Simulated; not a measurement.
# Pd2Hf4, a composed functional: a self-consistent calculation at fixed positions

Program: an electronic-structure code (development build), plane waves with its own PAW datasets. The cell is a known structure type with other elements put in, at an estimated volume. It was generated, and needn't be a real material.

## Input

Lengths are in Å, energies in eV and positions fractional. Keys for the starting density, mixing and convergence are left out.

```yaml
crystal:
  lattice:
    - [-3.236842, 3.236842, 2.65416]
    - [3.236842, -3.236842, 2.65416]
    - [3.236842, 3.236842, -2.65416]
  atoms:
    - { symbol: Pd, position: [0.25, 0.25, 0.0] }
    - { symbol: Pd, position: [0.75, 0.75, 0.0] }
    - { symbol: Hf, position: [0.663, 0.163, 0.826] }
    - { symbol: Hf, position: [0.163, 0.337, 0.5] }
    - { symbol: Hf, position: [0.337, 0.837, 0.174] }
    - { symbol: Hf, position: [0.837, 0.663, 0.5] }
kpoints:
  mp_grid: { grid: [3, 3, 2], shift: [0, 0, 0] }
magnetization:
  spin_polarized: false
scf:
  occupations: { method: fermi_dirac }
hamiltonian:
  pseudopotentials: { kind: paw }
  xc:
    exchange: pbe
    correlation: pbe
    exx: { coeff: 0.247, omega: 0.224 }
basis:
  ecutwfc: 420
```

## Result

The hybrid ran on the mesh above. Its free energy and density were then corrected to a 5×5×4 mesh, by adding the change that a PBE run showed between the two meshes.

- Free energy: -76839.4730 eV per cell, -12806.5788 eV per atom (its zero depends on the PAW datasets)
- Valence electrons: 140
- k-points at the start of the run: 8
- Spin: not polarised

Electrons near each atom are the smooth valence density's integral over a sphere (radii in Å: Pd 1.40, Hf 1.40). The spheres may overlap, only waves up to 11 Å⁻¹ are summed, and the values aren't ionic charges.

| Atom | Electrons |
|---|---|
| Pd 1 | 17.81 |
| Pd 2 | 17.81 |
| Hf 3 | 24.01 |
| Hf 4 | 24.01 |
| Hf 5 | 24.01 |
| Hf 6 | 24.01 |

Long-wave Fourier components of the smooth valence density, as the integral over the cell of the density times exp(-iG·r), in electrons:

| h k l | d, Å | Re | Im |
|---|---|---|---|
| 0 0 1 | 4.578 | 6.34 | 0.00 |
| 1 -1 0 | 4.578 | 6.32 | 0.00 |
| 1 -1 1 | 3.237 | -8.77 | 0.00 |
| 1 -1 -1 | 3.237 | -8.77 | 0.00 |
| 1 1 -1 | 2.654 | 42.4 | 0.00 |
| 0 1 -2 | 2.542 | -46.4 | 0.00 |
| 1 0 1 | 2.542 | -46.5 | 0.00 |
| 1 0 -2 | 2.542 | 46.4 | 0.00 |
| 2 -1 0 | 2.542 | 46.4 | 0.00 |
| 0 1 1 | 2.542 | 46.5 | 0.00 |
| 1 -2 0 | 2.542 | -46.4 | 0.00 |
| 1 -2 1 | 2.542 | 46.4 | 0.00 |
| 2 -1 -1 | 2.542 | -46.4 | 0.00 |
| 1 1 0 | 2.296 | -32.9 | 0.00 |

This state isn't known to be the ground state.
